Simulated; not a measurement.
# PbTiO3, a composed functional: a self-consistent calculation at fixed positions

Program: an electronic-structure code (development build), plane waves with its own PAW datasets. The cell matches entry 2107526 of the Crystallography Open Database, at 1.026 times its volume per atom.

## Input

Lengths are in Å, energies in eV and positions fractional. Keys for the starting density, mixing and convergence are left out.

```yaml
crystal:
  lattice:
    - [3.97684928, 0.0, 0.0]
    - [0.0, 3.97684928, 0.0]
    - [0.0, 0.0, 4.07426621]
  atoms:
    - { symbol: Pb, position: [0.0, 0.0, 0.0] }
    - { symbol: Ti, position: [0.5, 0.5, 0.525] }
    - { symbol: O, position: [0.5, 0.5, 0.072] }
    - { symbol: O, position: [0.5, 0.0, 0.572] }
    - { symbol: O, position: [0.0, 0.5, 0.572] }
kpoints:
  mp_grid: { grid: [5, 5, 5], shift: [0.5, 0.5, 0.5] }
magnetization:
  spin_polarized: false
scf:
  occupations: { method: fermi_dirac }
  lower_state_search: "off"
hamiltonian:
  pseudopotentials: { kind: paw }
  xc: { exchange: pbe, correlation: pbe }
basis:
  ecutwfc: 420
```

## Result

- Free energy: -16112.4075 eV per cell, -3222.4815 eV per atom (its zero depends on the PAW datasets)
- Energy extrapolated to zero smearing: -16112.4075 eV per cell
- Valence electrons: 44
- k-points at the start of the run: 18
- Spin: not polarised

Electrons near each atom are the smooth valence density's integral over a sphere (radii in Å: Pb 1.40, Ti 1.40, O 0.95). The spheres may overlap, only waves up to 11 Å⁻¹ are summed, and the values aren't ionic charges.

| Atom | Electrons |
|---|---|
| Pb 1 | 11.77 |
| Ti 2 | 11.77 |
| O 3 | 5.67 |
| O 4 | 5.68 |
| O 5 | 5.68 |

Long-wave Fourier components of the smooth valence density, as its integral over the cell times exp(-iG·r), in electrons:

| h k l | d, Å | Re | Im |
|---|---|---|---|
| 0 0 1 | 4.074 | -3.75 | 3.58 |
| 0 1 0 | 3.977 | -4.35 | 0.00 |
| 1 0 0 | 3.977 | -4.35 | 0.00 |
| 0 1 1 | 2.846 | 9.92 | 0.83 |
| 0 1 -1 | 2.846 | 9.92 | -0.83 |
| 1 0 1 | 2.846 | 9.92 | 0.83 |
| 1 0 -1 | 2.846 | 9.92 | -0.83 |
| 1 1 0 | 2.812 | 9.41 | 0.00 |
| 1 -1 0 | 2.812 | 9.41 | 0.00 |
| 1 1 1 | 2.314 | 9.62 | -3.91 |
| 1 1 -1 | 2.314 | 9.62 | 3.91 |
| 1 -1 1 | 2.314 | 9.62 | -3.91 |
| 1 -1 -1 | 2.314 | 9.62 | 3.91 |
| 0 0 2 | 2.037 | 14.8 | -8.87 |

This state isn't known to be the ground state.
